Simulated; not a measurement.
# Si2NdCo2, r2SCAN +U: a self-consistent calculation at fixed positions

Program: an electronic-structure code (development build), plane waves with its own PAW datasets. The cell is strained, with displaced atoms. It was generated, and needn't be a real material.

## Input

Lengths are in Å, energies in eV and positions fractional. Keys for the starting density, mixing and convergence are left out.

```yaml
crystal:
  lattice:
    - [-0.004759, 3.930293, 0.001617]
    - [3.937038, -0.004759, -0.007504]
    - [1.975528, 1.960744, -4.95292]
  atoms:
    - { symbol: Si, position: [0.352071, 0.320574, 0.273392], spin: 0.0 }
    - { symbol: Si, position: [0.617658, 0.597617, 0.777626], spin: 0.0 }
    - { symbol: Nd, position: [0.994848, 0.991952, 0.01045], spin: 3.0 }
    - { symbol: Co, position: [0.765196, 0.240432, 0.519264], spin: 3.0 }
    - { symbol: Co, position: [0.237876, 0.715522, 0.505817], spin: 3.0 }
kpoints:
  mp_grid: { grid: [5, 5, 4], shift: [0.5, 0.0, 0.5] }
magnetization:
  spin_polarized: true
scf:
  occupations: { method: fermi_dirac, width: 0.0812 }
hamiltonian:
  pseudopotentials: { kind: paw }
  xc: r2scan
  hubbard:
    projectors: atomic
    sites:
      - { species: Co, l: d, u: 4.98, j: 0.75 }
      - { species: Nd, l: f, u: 4.8, j: 0.5 }
basis:
  ecutwfc: 500
```

## Result

- Free energy: -18886.6591 eV per cell, -3777.3318 eV per atom (its zero depends on the PAW datasets)
- Energy extrapolated to zero smearing: -18886.6441 eV per cell
- Valence electrons: 56
- k-points at the start of the run: 50
- Spin: collinear
- Total spin moment of the cell: about 3.1 μB

Electrons near each atom are the smooth valence density's integral over a sphere (radii in Å: Si 1.40, Nd 1.40, Co 1.39). The spheres may overlap, only waves up to 11 Å⁻¹ are summed, and the values aren't ionic charges. The spin moments are the program's own, from other spheres that don't overlap.

| Atom | Electrons | Spin moment, μB |
|---|---|---|
| Si 1 | 3.92 | -0.01 |
| Si 2 | 3.77 | -0.02 |
| Nd 3 | 11.62 | 3.01 |
| Co 4 | 16.94 | -1.73 |
| Co 5 | 16.93 | 1.72 |

Long-wave Fourier components of the smooth valence density, as its integral over the cell times exp(-iG·r), in electrons:

| h k l | d, Å | Re | Im |
|---|---|---|---|
| 0 0 1 | 4.950 | -19.7 | 1.68 |
| 0 1 1 | 3.663 | 8.78 | -0.20 |
| 1 0 0 | 3.654 | 8.18 | 0.01 |
| 0 1 0 | 3.654 | 3.82 | -0.48 |
| 1 0 1 | 3.652 | 2.00 | 0.21 |
| 1 -1 0 | 2.785 | -16.4 | 3.19 |
| 1 1 1 | 2.778 | -16.2 | -0.73 |
| 0 1 2 | 2.534 | 2.05 | -0.37 |
| 1 0 -1 | 2.528 | 4.83 | 0.66 |
| 1 0 2 | 2.526 | 9.57 | -1.31 |
| 0 1 -1 | 2.524 | 6.58 | 1.13 |
| 0 0 2 | 2.475 | 25.9 | -3.78 |
| 1 -1 -1 | 2.430 | 26.9 | -1.32 |
| 1 1 2 | 2.425 | 26.3 | -0.85 |

This state isn't known to be the ground state. An open f shell has many self-consistent states, and a run often ends in a higher one.
